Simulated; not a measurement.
# MoCs5, r2SCAN0: a self-consistent calculation at fixed positions

Program: an electronic-structure code (development build), plane waves with its own PAW datasets. The system is an isolated atom, molecule or cluster in a periodic box.

## Input

Lengths are in Å, energies in eV and positions fractional. Keys for the starting density, mixing and convergence are left out.

```yaml
crystal:
  lattice:
    - [13.469379, 0.0, 0.0]
    - [0.0, 13.975081, 0.0]
    - [0.0, 0.0, 15.351874]
  atoms:
    - { symbol: Mo, position: [0.60156649, 0.489306154, 0.483161277], spin: 2 }
    - { symbol: Cs, position: [0.429939319, 0.375056987, 0.654750843] }
    - { symbol: Cs, position: [0.372117987, 0.679878965, 0.653387832] }
    - { symbol: Cs, position: [0.667860153, 0.594332658, 0.708588199] }
    - { symbol: Cs, position: [0.332139847, 0.536202246, 0.411412765] }
    - { symbol: Cs, position: [0.509355643, 0.320121035, 0.291411801] }
kpoints:
  mp_grid: { grid: [1, 1, 1], shift: [0, 0, 0] }
magnetization:
  spin_polarized: true
scf:
  occupations: { method: gaussian, width: 0.0921 }
hamiltonian:
  pseudopotentials: { kind: paw }
  xc: r2scan0
basis:
  ecutwfc: 500
```

## Result

- Free energy: -33391.2993 eV per cell, -5565.2166 eV per atom (its zero depends on the PAW datasets)
- Valence electrons: 59
- k-points at the start of the run: 1
- Spin: collinear
- Total spin moment of the cell: about 5.0 μB

Electrons near each atom are the smooth valence density's integral over a sphere (radii in Å: Mo 1.40, Cs 1.40). The spheres may overlap, only waves up to 11 Å⁻¹ are summed, and the values aren't ionic charges. The spin moments are the program's own, from other spheres that don't overlap.

| Atom | Electrons | Spin moment, μB |
|---|---|---|
| Mo 1 | 12.25 | 4.59 |
| Cs 2 | 6.67 | 0.00 |
| Cs 3 | 6.66 | -0.07 |
| Cs 4 | 6.66 | 0.03 |
| Cs 5 | 6.67 | 0.01 |
| Cs 6 | 6.66 | 0.01 |

Long-wave Fourier components of the smooth valence density, as its integral over the cell times exp(-iG·r), in electrons:

| h k l | d, Å | Re | Im |
|---|---|---|---|
| 0 0 1 | 15.352 | -35.1 | 8.01 |
| 0 1 0 | 13.975 | -42.1 | -0.21 |
| 1 0 0 | 13.469 | -41.0 | -1.09 |
| 0 1 1 | 10.334 | 16.0 | -5.81 |
| 0 1 -1 | 10.334 | 39.3 | 4.38 |
| 1 0 1 | 10.125 | 22.8 | -2.26 |
| 1 0 -1 | 10.125 | 25.7 | 4.56 |
| 1 1 0 | 9.698 | 29.9 | 2.50 |
| 1 -1 0 | 9.698 | 27.1 | -6.84 |
| 1 1 1 | 8.199 | -9.60 | 0.18 |
| 1 1 -1 | 8.199 | -33.0 | -0.41 |
| 1 -1 1 | 8.199 | -21.0 | 7.50 |
| 1 -1 -1 | 8.199 | -12.2 | -2.62 |
| 0 0 2 | 7.676 | -1.69 | -4.35 |

This state isn't known to be the ground state.
